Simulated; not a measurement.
# Zn2Na2Se2, LC-ωPBE: a self-consistent calculation at fixed positions

Program: an electronic-structure code (development build), plane waves with its own PAW datasets. The cell is a known structure type with other elements put in, then strained and with its atoms displaced. It was generated, and needn't be a real material.

## Input

Lengths are in Å, energies in eV and positions fractional. Keys for the starting density, mixing and convergence are left out.

```yaml
crystal:
  lattice:
    - [4.648334, -0.031323, 0.084169]
    - [-0.031323, 4.45032, 0.170626]
    - [0.141989, 0.287835, 7.26639]
  atoms:
    - { symbol: Zn, position: [0.796858, 0.243231, 0.508564] }
    - { symbol: Zn, position: [0.27155, 0.749348, 0.495531] }
    - { symbol: Na, position: [0.244131, 0.249764, 0.189329] }
    - { symbol: Na, position: [0.743101, 0.717427, 0.863689] }
    - { symbol: Se, position: [0.223194, 0.26614, 0.712763] }
    - { symbol: Se, position: [0.755338, 0.744407, 0.262665] }
kpoints:
  mp_grid: { grid: [2, 2, 2], shift: [0, 0, 0] }
magnetization:
  spin_polarized: false
scf:
  occupations: { method: fermi_dirac }
hamiltonian:
  pseudopotentials: { kind: paw }
  xc: lc_wpbe
basis:
  ecutwfc: 420
```

## Result

The hybrid ran on the mesh above. Its free energy and density were then corrected to a 4×4×3 mesh, by adding the change that a PBE run showed between the two meshes.

- Free energy: -20556.2866 eV per cell, -3426.0478 eV per atom (its zero depends on the PAW datasets)
- Valence electrons: 74
- k-points at the start of the run: 8
- Spin: not polarised

Electrons near each atom are the smooth valence density's integral over a sphere (radii in Å: Zn 1.40, Na 1.40, Se 1.40). The spheres may overlap, only waves up to 11 Å⁻¹ are summed, and the values aren't ionic charges.

| Atom | Electrons |
|---|---|
| Zn 1 | 10.98 |
| Zn 2 | 11.01 |
| Na 3 | 8.20 |
| Na 4 | 8.16 |
| Se 5 | 14.97 |
| Se 6 | 14.94 |

Long-wave Fourier components of the smooth valence density, as its integral over the cell times exp(-iG·r), in electrons:

| h k l | d, Å | Re | Im |
|---|---|---|---|
| 0 0 1 | 7.246 | -18.3 | -1.52 |
| 1 0 0 | 4.645 | 4.24 | -0.18 |
| 0 1 0 | 4.440 | -2.93 | 0.00 |
| 1 0 1 | 3.981 | 9.64 | 5.67 |
| 0 1 1 | 3.925 | 12.6 | 1.96 |
| 1 0 -1 | 3.844 | -13.5 | 2.93 |
| 0 1 -1 | 3.660 | -14.0 | 5.64 |
| 0 0 2 | 3.623 | -10.8 | -1.96 |
| 1 -1 0 | 3.236 | 19.0 | 5.47 |
| 1 1 0 | 3.184 | -18.9 | -6.00 |
| 1 1 1 | 3.008 | -18.0 | 3.97 |
| 1 -1 -1 | 2.988 | 22.3 | -3.06 |
| 1 -1 1 | 2.922 | 16.8 | -7.06 |
| 0 1 2 | 2.921 | -17.0 | 1.90 |

This state isn't known to be the ground state.
